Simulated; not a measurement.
# Ba, PBE: a self-consistent calculation at fixed positions

Program: an electronic-structure code (development build), plane waves with its own PAW datasets. The system is an isolated atom, molecule or cluster in a periodic box.

## Input

Lengths are in Å, energies in eV and positions fractional. Keys for the starting density, mixing and convergence are left out.

```yaml
crystal:
  lattice:
    - [8.31834, 0.0, 0.0]
    - [0.0, 6.330262, 0.0]
    - [0.0, 0.0, 6.41557]
  atoms:
    - { symbol: Ba, position: [0.616621, 0.62642, 0.654868] }
kpoints:
  mp_grid: { grid: [1, 1, 1], shift: [0.0, 0.0, 0.0] }
magnetization:
  spin_polarized: false
scf:
  occupations: { method: fermi_dirac }
  lower_state_search: "off"
hamiltonian:
  pseudopotentials: { kind: paw }
  xc: pbe
basis:
  ecutwfc: 420
```

## Result

- Free energy: -5949.0831 eV per cell, -5949.0831 eV per atom (its zero depends on the PAW datasets)
- Energy extrapolated to zero smearing: -5949.0814 eV per cell
- Valence electrons: 10
- k-points at the start of the run: 1
- Spin: not polarised

Electrons near each atom are the smooth valence density's integral over a sphere (radii in Å: Ba 1.40). The spheres may overlap, only waves up to 11 Å⁻¹ are summed, and the values aren't ionic charges.

| Atom | Electrons |
|---|---|
| Ba 1 | 7.18 |

Long-wave Fourier components of the smooth valence density, as its integral over the cell times exp(-iG·r), in electrons:

| h k l | d, Å | Re | Im |
|---|---|---|---|
| 1 0 0 | 8.318 | -6.11 | 5.50 |
| 0 0 1 | 6.416 | -3.96 | 5.82 |
| 0 1 0 | 6.330 | -4.88 | 4.97 |
| 1 0 1 | 5.080 | -0.83 | -6.12 |
| 1 0 -1 | 5.080 | 6.00 | 1.47 |
| 1 1 0 | 5.037 | 0.27 | -6.12 |
| 1 -1 0 | 5.037 | 6.11 | 0.38 |
| 0 1 1 | 4.506 | -1.08 | -5.42 |
| 0 1 -1 | 4.506 | 5.44 | 0.98 |
| 2 0 0 | 4.159 | 0.57 | -5.39 |
| 1 1 1 | 3.962 | 3.96 | 2.96 |
| 1 1 -1 | 3.962 | -4.20 | 2.60 |
| 1 -1 1 | 3.962 | -3.03 | 3.91 |
| 1 -1 -1 | 3.962 | -2.53 | -4.25 |

This state isn't known to be the ground state.
